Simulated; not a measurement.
# Rh2Nb2, r2SCAN +U: a self-consistent calculation at fixed positions

Program: an electronic-structure code (development build), plane waves with its own PAW datasets. The cell is strained, with displaced atoms. It was generated, and needn't be a real material.

## Input

Lengths are in Å, energies in eV and positions fractional. Keys for the starting density, mixing and convergence are left out.

```yaml
crystal:
  lattice:
    - [5.774323, -0.009293, 0.033274]
    - [-0.004646, 2.889438, 0.010627]
    - [0.022298, 0.014242, 3.857773]
  atoms:
    - { symbol: Rh, position: [0.253053, 0.558516, 0.472382], spin: 1.0 }
    - { symbol: Rh, position: [0.7525, 0.292323, 0.451685], spin: 1.0 }
    - { symbol: Nb, position: [0.042109, 0.877359, 0.002159], spin: -1.0 }
    - { symbol: Nb, position: [0.543542, 0.862427, 0.021658], spin: -1.0 }
kpoints:
  mp_grid: { grid: [3, 6, 5], shift: [0.0, 0.5, 0.0] }
magnetization:
  spin_polarized: true
scf:
  occupations: { method: cold, width: 0.0129 }
hamiltonian:
  pseudopotentials: { kind: paw }
  xc: r2scan
  hubbard:
    sites: [{ species: Nb, l: d, u_eff: 0.93 }]
    projectors: all-electron-ortho-atomic
basis:
  ecutwfc: 500
```

## Result

- Free energy: -21955.9356 eV per cell, -5488.9839 eV per atom (its zero depends on the PAW datasets)
- Energy extrapolated to zero smearing: -21955.9356 eV per cell
- Valence electrons: 60
- k-points at the start of the run: 45
- Spin: collinear
- Total spin moment of the cell: about -0.2 μB

Electrons near each atom are the smooth valence density's integral over a sphere (radii in Å: Rh 1.40, Nb 1.40). The spheres may overlap, only waves up to 11 Å⁻¹ are summed, and the values aren't ionic charges. The spin moments are the program's own, from other spheres that don't overlap.

| Atom | Electrons | Spin moment, μB |
|---|---|---|
| Rh 1 | 16.59 | -0.01 |
| Rh 2 | 16.55 | -0.02 |
| Nb 3 | 11.57 | -0.05 |
| Nb 4 | 11.57 | -0.04 |

Long-wave Fourier components of the smooth valence density, as its integral over the cell times exp(-iG·r), in electrons:

| h k l | d, Å | Re | Im |
|---|---|---|---|
| 1 0 0 | 5.774 | -0.02 | 0.10 |
| 0 0 1 | 3.857 | -7.68 | -7.34 |
| 1 0 1 | 3.225 | 1.84 | 1.23 |
| 1 0 -1 | 3.191 | -1.55 | -0.44 |
| 0 1 0 | 2.889 | -3.57 | 3.17 |
| 2 0 0 | 2.887 | -9.71 | -5.96 |
| 1 -1 0 | 2.587 | -11.8 | 6.72 |
| 1 1 0 | 2.580 | 12.7 | 5.65 |
| 2 0 1 | 2.324 | 23.8 | -2.17 |
| 0 1 1 | 2.321 | 14.7 | 13.0 |
| 0 1 -1 | 2.304 | 17.2 | 9.95 |
| 2 0 -1 | 2.299 | 23.9 | -8.55 |
| 1 1 1 | 2.157 | -9.06 | -7.30 |
| 1 -1 -1 | 2.150 | 8.58 | -7.74 |

This state isn't known to be the ground state.
